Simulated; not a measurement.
# MgAgF3Rh2Ga4Li2, a composed functional: a self-consistent calculation at fixed positions

Program: an electronic-structure code (development build), plane waves with its own PAW datasets. The cell is a stack of two films. It was generated, and needn't be a real material.

## Input

Lengths are in Å, energies in eV and positions fractional. Keys for the starting density, mixing and convergence are left out.

```yaml
crystal:
  lattice:
    - [3.914186, -0.033722, 0.028611]
    - [-0.04769, 5.70113, 0.112247]
    - [0.053139, 0.147416, 7.477805]
  atoms:
    - { symbol: Mg, position: [0.95353, 0.123461, 0.25419] }
    - { symbol: Ag, position: [0.439441, 0.622094, 0.255996] }
    - { symbol: F, position: [0.427904, 0.123476, 0.244727] }
    - { symbol: F, position: [0.92739, 0.374843, 0.079583] }
    - { symbol: F, position: [0.93139, 0.883169, 0.082066] }
    - { symbol: Rh, position: [0.204663, 0.457366, 0.514398] }
    - { symbol: Rh, position: [0.695237, 0.932103, 0.820324] }
    - { symbol: Ga, position: [0.699466, 0.693123, 0.516606] }
    - { symbol: Ga, position: [0.210766, 0.19723, 0.817643] }
    - { symbol: Ga, position: [0.699581, 0.203747, 0.521033] }
    - { symbol: Ga, position: [0.182005, 0.695978, 0.830547] }
    - { symbol: Li, position: [0.196169, 0.949527, 0.521633] }
    - { symbol: Li, position: [0.703051, 0.438849, 0.818773] }
kpoints:
  mp_grid: { grid: [5, 3, 3], shift: [0.0, 0.5, 0.5] }
magnetization:
  spin_polarized: false
scf:
  occupations: { method: fermi_dirac, width: 0.037 }
  lower_state_search: "off"
hamiltonian:
  pseudopotentials: { kind: paw }
  xc: { exchange: b88, correlation: pbe }
basis:
  ecutwfc: 420
```

## Result

- Free energy: -40386.1880 eV per cell, -3106.6298 eV per atom (its zero depends on the PAW datasets)
- Energy extrapolated to zero smearing: -40386.1812 eV per cell
- Valence electrons: 142
- k-points at the start of the run: 23
- Spin: not polarised

Electrons near each atom are the smooth valence density's integral over a sphere (radii in Å: Mg 1.40, Ag 1.40, F 0.96, Rh 1.40, Ga 1.40, Li 1.40). The spheres may overlap, only waves up to 11 Å⁻¹ are summed, and the values aren't ionic charges.

| Atom | Electrons |
|---|---|
| Mg 1 | 10.15 |
| Ag 2 | 18.24 |
| F 3 | 6.75 |
| F 4 | 6.71 |
| F 5 | 6.72 |
| Rh 6 | 16.80 |
| Rh 7 | 16.52 |
| Ga 8 | 12.63 |
| Ga 9 | 12.18 |
| Ga 10 | 12.45 |
| Ga 11 | 12.27 |
| Li 12 | 3.32 |
| Li 13 | 3.30 |

Long-wave Fourier components of the smooth valence density, as its integral over the cell times exp(-iG·r), in electrons:

| h k l | d, Å | Re | Im |
|---|---|---|---|
| 0 0 1 | 7.473 | -12.6 | 2.70 |
| 0 1 0 | 5.697 | -2.46 | 2.38 |
| 0 1 1 | 4.620 | 13.8 | 14.6 |
| 0 1 -1 | 4.447 | 19.2 | -4.02 |
| 1 0 0 | 3.913 | -0.90 | -0.63 |
| 0 0 2 | 3.736 | -9.23 | 10.7 |
| 1 0 1 | 3.488 | 12.7 | 3.69 |
| 1 0 -1 | 3.446 | 11.7 | -10.1 |
| 1 -1 0 | 3.252 | 7.71 | 30.1 |
| 1 1 0 | 3.200 | 1.65 | 8.74 |
| 0 1 2 | 3.183 | -20.7 | 2.48 |
| 0 1 -2 | 3.069 | -9.15 | -10.3 |
| 1 -1 -1 | 2.993 | -6.07 | 0.11 |
| 1 1 1 | 2.979 | -12.7 | -23.2 |

This state isn't known to be the ground state.
